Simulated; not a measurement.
# Sr2H2B2S8, PBE: a self-consistent calculation at fixed positions

Program: an electronic-structure code (development build), plane waves with its own PAW datasets. The cell is a known structure type with other elements put in, at an estimated volume. It was generated, and needn't be a real material.

## Input

Lengths are in Å, energies in eV and positions fractional. Keys for the starting density, mixing and convergence are left out.

```yaml
crystal:
  lattice:
    - [-9.529426, 0.0, 0.0]
    - [0.0, -4.705861, 2.951804]
    - [0.0, 4.705861, 2.951804]
  atoms:
    - { symbol: Sr, position: [0.0, 0.0, 0.0] }
    - { symbol: Sr, position: [0.5, 0.0, 0.0] }
    - { symbol: H, position: [0.25, 0.61211, 0.27383] }
    - { symbol: H, position: [0.75, 0.27383, 0.61211] }
    - { symbol: B, position: [0.25, 0.2701, 0.7057] }
    - { symbol: B, position: [0.75, 0.7057, 0.2701] }
    - { symbol: S, position: [0.5834, 0.9133, 0.4641] }
    - { symbol: S, position: [0.4166, 0.4641, 0.9133] }
    - { symbol: S, position: [0.9166, 0.9133, 0.4641] }
    - { symbol: S, position: [0.0834, 0.4641, 0.9133] }
    - { symbol: S, position: [0.25, 0.9147, 0.7091] }
    - { symbol: S, position: [0.75, 0.7091, 0.9147] }
    - { symbol: S, position: [0.25, 0.1958, 0.3282] }
    - { symbol: S, position: [0.75, 0.3282, 0.1958] }
kpoints:
  mp_grid: { grid: [2, 4, 4], shift: [0.5, 0.0, 0.0] }
magnetization:
  spin_polarized: false
scf:
  occupations: { method: fermi_dirac }
  lower_state_search: "off"
hamiltonian:
  pseudopotentials: { kind: paw }
  xc: pbe
basis:
  ecutwfc: 420
```

## Result

- Free energy: -14651.4052 eV per cell, -1046.5289 eV per atom (its zero depends on the PAW datasets)
- Energy extrapolated to zero smearing: -14651.1831 eV per cell
- Valence electrons: 76
- k-points at the start of the run: 7
- Spin: not polarised

Electrons near each atom are the smooth valence density's integral over a sphere (radii in Å: Sr 1.40, H 0.66, B 1.15, S 1.32). The spheres may overlap, only waves up to 11 Å⁻¹ are summed, and the values aren't ionic charges.

| Atom | Electrons |
|---|---|
| Sr 1 | 8.17 |
| Sr 2 | 8.17 |
| H 3 | 0.39 |
| H 4 | 0.39 |
| B 5 | 3.01 |
| B 6 | 3.01 |
| S 7 | 5.24 |
| S 8 | 5.24 |
| S 9 | 5.24 |
| S 10 | 5.24 |
| S 11 | 5.29 |
| S 12 | 5.29 |
| S 13 | 5.27 |
| S 14 | 5.27 |

Long-wave Fourier components of the smooth valence density, as its integral over the cell times exp(-iG·r), in electrons:

| h k l | d, Å | Re | Im |
|---|---|---|---|
| 0 0 1 | 5.001 | 13.8 | 0.75 |
| 0 1 0 | 5.001 | 13.8 | 0.75 |
| 2 0 0 | 4.765 | -0.41 | 0.00 |
| 0 1 -1 | 4.706 | 1.14 | 0.00 |
| 1 0 1 | 4.428 | 7.80 | 0.21 |
| 1 0 -1 | 4.428 | -7.80 | 0.21 |
| 1 1 0 | 4.428 | -7.80 | -0.21 |
| 1 -1 0 | 4.428 | 7.80 | -0.21 |
| 1 1 -1 | 4.219 | 0.99 | 0.00 |
| 1 -1 1 | 4.219 | -0.99 | 0.00 |
| 2 0 1 | 3.450 | 10.2 | 2.32 |
| 2 0 -1 | 3.450 | 10.2 | -2.32 |
| 2 1 0 | 3.450 | 10.2 | 2.32 |
| 2 -1 0 | 3.450 | 10.2 | -2.32 |

This state isn't known to be the ground state.
